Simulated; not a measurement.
# BeCo, HSE06: a self-consistent calculation at fixed positions

Program: an electronic-structure code (development build), plane waves with its own PAW datasets. The cell matches entry 9008806 of the Crystallography Open Database, at 0.982 times its volume per atom.

## Input

Lengths are in Å, energies in eV and positions fractional. Keys for the starting density, mixing and convergence are left out.

```yaml
crystal:
  lattice:
    - [2.590014, 0.0, 0.0]
    - [0.0, 2.590014, 0.0]
    - [0.0, 0.0, 2.590014]
  atoms:
    - { symbol: Be, position: [0.0, 0.0, 0.0] }
    - { symbol: Co, position: [0.5, 0.5, 0.5], spin: 3.0 }
kpoints:
  mp_grid: { grid: [7, 7, 7], shift: [0, 0, 0] }
magnetization:
  spin_polarized: true
scf:
  occupations: { method: fermi_dirac }
hamiltonian:
  pseudopotentials: { kind: paw }
  xc: hse06
basis:
  ecutwfc: 420
```

## Result

- Free energy: -5217.2289 eV per cell, -2608.6145 eV per atom (its zero depends on the PAW datasets)
- Energy extrapolated to zero smearing: -5217.2196 eV per cell
- Valence electrons: 19
- k-points at the start of the run: 20
- Spin: collinear
- Total spin moment of the cell: about 1.1 μB

Electrons near each atom are the smooth valence density's integral over a sphere (radii in Å: Be 1.31, Co 1.39). The spheres may overlap, only waves up to 11 Å⁻¹ are summed, and the values aren't ionic charges. The spin moments are the program's own, from other spheres that don't overlap.

| Atom | Electrons | Spin moment, μB |
|---|---|---|
| Be 1 | 2.65 | -0.09 |
| Co 2 | 17.23 | 1.28 |

Long-wave Fourier components of the smooth valence density, as its integral over the cell times exp(-iG·r), in electrons:

| h k l | d, Å | Re | Im |
|---|---|---|---|
| 0 0 1 | 2.590 | -11.2 | 0.00 |
| 0 1 0 | 2.590 | -11.2 | 0.00 |
| 1 0 0 | 2.590 | -11.2 | 0.00 |
| 0 1 1 | 1.831 | 8.83 | 0.00 |
| 0 1 -1 | 1.831 | 8.83 | 0.00 |
| 1 0 1 | 1.831 | 8.78 | 0.00 |
| 1 0 -1 | 1.831 | 8.78 | 0.00 |
| 1 1 0 | 1.831 | 8.78 | 0.00 |
| 1 -1 0 | 1.831 | 8.78 | 0.00 |
| 1 1 1 | 1.495 | -7.14 | 0.00 |
| 1 1 -1 | 1.495 | -7.14 | 0.00 |
| 1 -1 1 | 1.495 | -7.14 | 0.00 |
| 1 -1 -1 | 1.495 | -7.14 | 0.00 |
| 0 0 2 | 1.295 | 5.82 | 0.00 |

This state isn't known to be the ground state.
